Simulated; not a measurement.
# PrBNb3, PBE: a self-consistent calculation at fixed positions

Program: an electronic-structure code (development build), plane waves with its own PAW datasets. The cell is a known structure type with other elements put in, then strained and with its atoms displaced. It was generated, and needn't be a real material.

## Input

Lengths are in Å, energies in eV and positions fractional. Keys for the starting density, mixing and convergence are left out.

```yaml
crystal:
  lattice:
    - [4.379354, -0.025245, 0.020167]
    - [-0.025245, 4.261956, -0.014226]
    - [0.020167, -0.014226, 4.303053]
  atoms:
    - { symbol: Pr, position: [0.987551, 0.021818, 0.986726] }
    - { symbol: B, position: [0.482229, 0.503073, 0.519408] }
    - { symbol: Nb, position: [0.965423, 0.485197, 0.532541] }
    - { symbol: Nb, position: [0.462273, 0.988066, 0.505472] }
    - { symbol: Nb, position: [0.529791, 0.493952, 0.005411] }
kpoints:
  mp_grid: { grid: [4, 4, 4], shift: [0.0, 0.0, 0.0] }
magnetization:
  spin_polarized: false
scf:
  occupations: { method: fermi_dirac }
  lower_state_search: "off"
hamiltonian:
  pseudopotentials: { kind: paw }
  xc: pbe
basis:
  ecutwfc: 420
```

## Result

- Free energy: -20744.9064 eV per cell, -4148.9813 eV per atom (its zero depends on the PAW datasets)
- Energy extrapolated to zero smearing: -20744.7030 eV per cell
- Valence electrons: 55
- k-points at the start of the run: 36
- Spin: not polarised

Electrons near each atom are the smooth valence density's integral over a sphere (radii in Å: Pr 1.40, B 1.15, Nb 1.40). The spheres may overlap, only waves up to 11 Å⁻¹ are summed, and the values aren't ionic charges.

| Atom | Electrons |
|---|---|
| Pr 1 | 10.88 |
| B 2 | 3.62 |
| Nb 3 | 11.74 |
| Nb 4 | 11.73 |
| Nb 5 | 11.75 |

Long-wave Fourier components of the smooth valence density, as its integral over the cell times exp(-iG·r), in electrons:

| h k l | d, Å | Re | Im |
|---|---|---|---|
| 1 0 0 | 4.379 | -2.88 | 2.04 |
| 0 0 1 | 4.303 | -2.88 | 2.88 |
| 0 1 0 | 4.262 | -3.12 | -1.62 |
| 1 0 1 | 3.083 | 0.31 | 3.79 |
| 1 -1 0 | 3.072 | 0.18 | -2.12 |
| 1 0 -1 | 3.055 | 0.77 | 0.41 |
| 0 1 -1 | 3.038 | -0.06 | -0.33 |
| 1 1 0 | 3.037 | 0.93 | -5.50 |
| 0 1 1 | 3.018 | 0.27 | -1.61 |
| 1 -1 1 | 2.514 | 18.9 | 0.06 |
| 1 -1 -1 | 2.487 | 18.5 | 2.00 |
| 1 1 1 | 2.483 | 18.6 | 1.19 |
| 1 1 -1 | 2.479 | 17.8 | 3.01 |
| 2 0 0 | 2.189 | 15.6 | 2.88 |

This state isn't known to be the ground state.
